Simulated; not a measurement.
# Al4Sr, a composed functional: a self-consistent calculation at fixed positions

Program: an electronic-structure code (development build), plane waves with its own PAW datasets. The cell is strained, with displaced atoms. It was generated, and needn't be a real material.

## Input

Lengths are in Å, energies in eV and positions fractional. Keys for the starting density, mixing and convergence are left out.

```yaml
crystal:
  lattice:
    - [-0.009674, 4.649175, -0.020418]
    - [4.589317, -0.009674, 0.033941]
    - [2.247457, 2.345237, -5.642601]
  atoms:
    - { symbol: Al, position: [0.772762, 0.232465, 0.488799] }
    - { symbol: Al, position: [0.250188, 0.727987, 0.491329] }
    - { symbol: Al, position: [0.48555, 0.518993, 0.120753] }
    - { symbol: Al, position: [0.62463, 0.619206, 0.790183] }
    - { symbol: Sr, position: [0.059994, 0.011558, 0.9755] }
kpoints:
  mp_grid: { grid: [3, 3, 2], shift: [0, 0, 0] }
magnetization:
  spin_polarized: false
scf:
  occupations: { method: fermi_dirac }
hamiltonian:
  pseudopotentials: { kind: paw }
  xc: { preset: r2scan0, exx: 0.379 }
basis:
  ecutwfc: 500
```

## Result

The hybrid ran on the mesh above. Its free energy and density were then corrected to a 4×4×3 mesh, by adding the change that an r2SCAN run showed between the two meshes.

- Free energy: -5712.4881 eV per cell, -1142.4976 eV per atom (its zero depends on the PAW datasets)
- Valence electrons: 22
- k-points at the start of the run: 10
- Spin: not polarised

Electrons near each atom are the smooth valence density's integral over a sphere (radii in Å: Al 1.40, Sr 1.40). The spheres may overlap, only waves up to 11 Å⁻¹ are summed, and the values aren't ionic charges.

| Atom | Electrons |
|---|---|
| Al 1 | 1.76 |
| Al 2 | 1.79 |
| Al 3 | 2.34 |
| Al 4 | 2.42 |
| Sr 5 | 8.02 |

Long-wave Fourier components of the smooth valence density, as its integral over the cell times exp(-iG·r), in electrons:

| h k l | d, Å | Re | Im |
|---|---|---|---|
| 0 0 1 | 5.649 | 5.70 | 1.48 |
| 1 0 1 | 4.313 | 3.80 | -1.28 |
| 1 0 0 | 4.286 | 3.79 | -1.54 |
| 0 1 0 | 4.274 | 3.96 | 0.67 |
| 0 1 1 | 4.230 | 4.34 | 0.84 |
| 1 -1 0 | 3.273 | 4.88 | -1.10 |
| 1 1 1 | 3.259 | 4.62 | -2.30 |
| 1 0 2 | 2.939 | 4.50 | -0.33 |
| 0 1 -1 | 2.933 | 4.18 | -0.83 |
| 1 0 -1 | 2.914 | 3.64 | -2.14 |
| 0 1 2 | 2.890 | 4.33 | 0.96 |
| 1 -1 1 | 2.853 | 5.37 | -0.50 |
| 1 1 0 | 2.828 | 4.82 | -2.23 |
| 0 0 2 | 2.824 | 4.41 | 1.25 |

This state isn't known to be the ground state.
